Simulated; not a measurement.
# Sc2O4Cu2, r2SCAN +U: a self-consistent calculation at fixed positions

Program: an electronic-structure code (development build), plane waves with its own PAW datasets. The cell matches entry 1531592 of the Crystallography Open Database, at 0.984 times its volume per atom.

## Input

Lengths are in Å, energies in eV and positions fractional. Keys for the starting density, mixing and convergence are left out.

```yaml
crystal:
  lattice:
    - [3.21936066, 0.0, 0.0]
    - [-1.60968033, 2.7880469, 0.0]
    - [0.0, 0.0, 11.30720234]
  atoms:
    - { symbol: Sc, position: [0.0, 0.0, 0.0] }
    - { symbol: Sc, position: [0.0, 0.0, 0.5] }
    - { symbol: O, position: [0.3333, 0.6667, 0.0894] }
    - { symbol: O, position: [0.6666, 0.3333, 0.5894] }
    - { symbol: O, position: [0.3333, 0.6667, 0.4106] }
    - { symbol: O, position: [0.6667, 0.3334, 0.9106] }
    - { symbol: Cu, position: [0.3333, 0.6667, 0.25] }
    - { symbol: Cu, position: [0.6666, 0.3333, 0.75] }
kpoints:
  mp_grid: { grid: [6, 6, 2], shift: [0.0, 0.0, 0.5] }
magnetization:
  spin_polarized: false
scf:
  occupations: { method: gaussian, width: 0.2735 }
hamiltonian:
  pseudopotentials: { kind: paw }
  xc: r2scan
  hubbard:
    projectors: all-electron-ortho-atomic
    sites: [{ species: Cu, l: d, u_eff: 6.29 }]
basis:
  ecutwfc: 500
```

## Result

- Free energy: -19826.7335 eV per cell, -2478.3417 eV per atom (its zero depends on the PAW datasets)
- Energy extrapolated to zero smearing: -19826.7335 eV per cell
- Valence electrons: 84
- k-points at the start of the run: 36
- Spin: not polarised

Electrons near each atom are the smooth valence density's integral over a sphere (radii in Å: Sc 1.40, O 0.95, Cu 1.40). The spheres may overlap, only waves up to 11 Å⁻¹ are summed, and the values aren't ionic charges.

| Atom | Electrons |
|---|---|
| Sc 1 | 9.95 |
| Sc 2 | 9.95 |
| O 3 | 5.82 |
| O 4 | 5.82 |
| O 5 | 5.82 |
| O 6 | 5.82 |
| Cu 7 | 19.11 |
| Cu 8 | 19.11 |

Eigenvalues of the Hubbard occupation matrices (for one spin):

- Cu 7 3d: 0.89 1.00 1.00 1.00 1.00
- Cu 8 3d: 0.89 1.00 1.00 1.00 1.00

Long-wave Fourier components of the smooth valence density, as its integral over the cell times exp(-iG·r), in electrons:

| h k l | d, Å | Re | Im |
|---|---|---|---|
| 0 0 2 | 5.654 | -7.16 | 0.00 |
| 0 0 4 | 2.827 | 29.6 | 0.00 |
| 1 0 0 | 2.788 | -11.0 | -0.01 |
| 1 -1 0 | 2.788 | -11.0 | -0.01 |
| 0 1 0 | 2.788 | -11.0 | 0.00 |
| 1 0 1 | 2.707 | -31.8 | -0.01 |
| 1 0 -1 | 2.707 | 31.8 | 0.01 |
| 1 -1 1 | 2.707 | 31.8 | 0.01 |
| 1 -1 -1 | 2.707 | -31.8 | -0.01 |
| 0 1 1 | 2.707 | 31.8 | 0.00 |
| 0 1 -1 | 2.707 | -31.8 | 0.00 |
| 1 0 2 | 2.501 | 20.5 | 0.01 |
| 1 0 -2 | 2.501 | 20.5 | 0.00 |
| 1 -1 2 | 2.501 | 20.5 | 0.00 |

This state isn't known to be the ground state.
